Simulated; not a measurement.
# Ca2Ni2N2, PBE: a self-consistent calculation at fixed positions

Program: an electronic-structure code (development build), plane waves with its own PAW datasets. The cell matches entry 1005001 of the Crystallography Open Database, at 1.044 times its volume per atom.

## Input

Lengths are in Å, energies in eV and positions fractional. Keys for the starting density, mixing and convergence are left out.

```yaml
crystal:
  lattice:
    - [3.632188, 0.0, 0.0]
    - [0.0, 3.632188, 0.0]
    - [0.0, 0.0, 7.109997]
  atoms:
    - { symbol: Ca, position: [0.0, 0.0, 0.25] }
    - { symbol: Ca, position: [0.0, 0.0, 0.75] }
    - { symbol: Ni, position: [0.5, 0.5, 0.0] }
    - { symbol: Ni, position: [0.5, 0.5, 0.5] }
    - { symbol: "N", position: [0.0, 0.5, 0.0] }
    - { symbol: "N", position: [0.5, 0.0, 0.5] }
kpoints:
  mp_grid: { grid: [5, 5, 3], shift: [0.5, 0.5, 0.5] }
magnetization:
  spin_polarized: false
scf:
  occupations: { method: gaussian, width: 0.0127 }
  lower_state_search: "off"
hamiltonian:
  pseudopotentials: { kind: paw }
  xc: pbe
basis:
  ecutwfc: 420
```

## Result

- Free energy: -16085.0600 eV per cell, -2680.8433 eV per atom (its zero depends on the PAW datasets)
- Energy extrapolated to zero smearing: -16085.0587 eV per cell
- Valence electrons: 66
- k-points at the start of the run: 12
- Spin: not polarised

Electrons near each atom are the smooth valence density's integral over a sphere (radii in Å: Ca 1.40, Ni 1.38, N 1.02). The spheres may overlap, only waves up to 11 Å⁻¹ are summed, and the values aren't ionic charges.

| Atom | Electrons |
|---|---|
| Ca 1 | 8.61 |
| Ca 2 | 8.61 |
| Ni 3 | 18.18 |
| Ni 4 | 18.18 |
| N 5 | 4.90 |
| N 6 | 4.90 |

Long-wave Fourier components of the smooth valence density, as its integral over the cell times exp(-iG·r), in electrons:

| h k l | d, Å | Re | Im |
|---|---|---|---|
| 0 1 0 | 3.632 | -16.4 | 0.00 |
| 1 0 0 | 3.632 | -16.4 | 0.00 |
| 0 0 2 | 3.555 | 24.1 | 0.00 |
| 0 1 1 | 3.235 | -7.24 | 0.00 |
| 0 1 -1 | 3.235 | -7.24 | 0.00 |
| 1 0 1 | 3.235 | 7.24 | 0.00 |
| 1 0 -1 | 3.235 | 7.24 | 0.00 |
| 1 1 0 | 2.568 | 29.0 | 0.00 |
| 1 -1 0 | 2.568 | 29.0 | 0.00 |
| 0 1 2 | 2.541 | -34.4 | 0.00 |
| 0 1 -2 | 2.541 | -34.4 | 0.00 |
| 1 0 2 | 2.541 | -34.4 | 0.00 |
| 1 0 -2 | 2.541 | -34.4 | 0.00 |
| 1 1 2 | 2.082 | 9.56 | 0.00 |

This state isn't known to be the ground state.
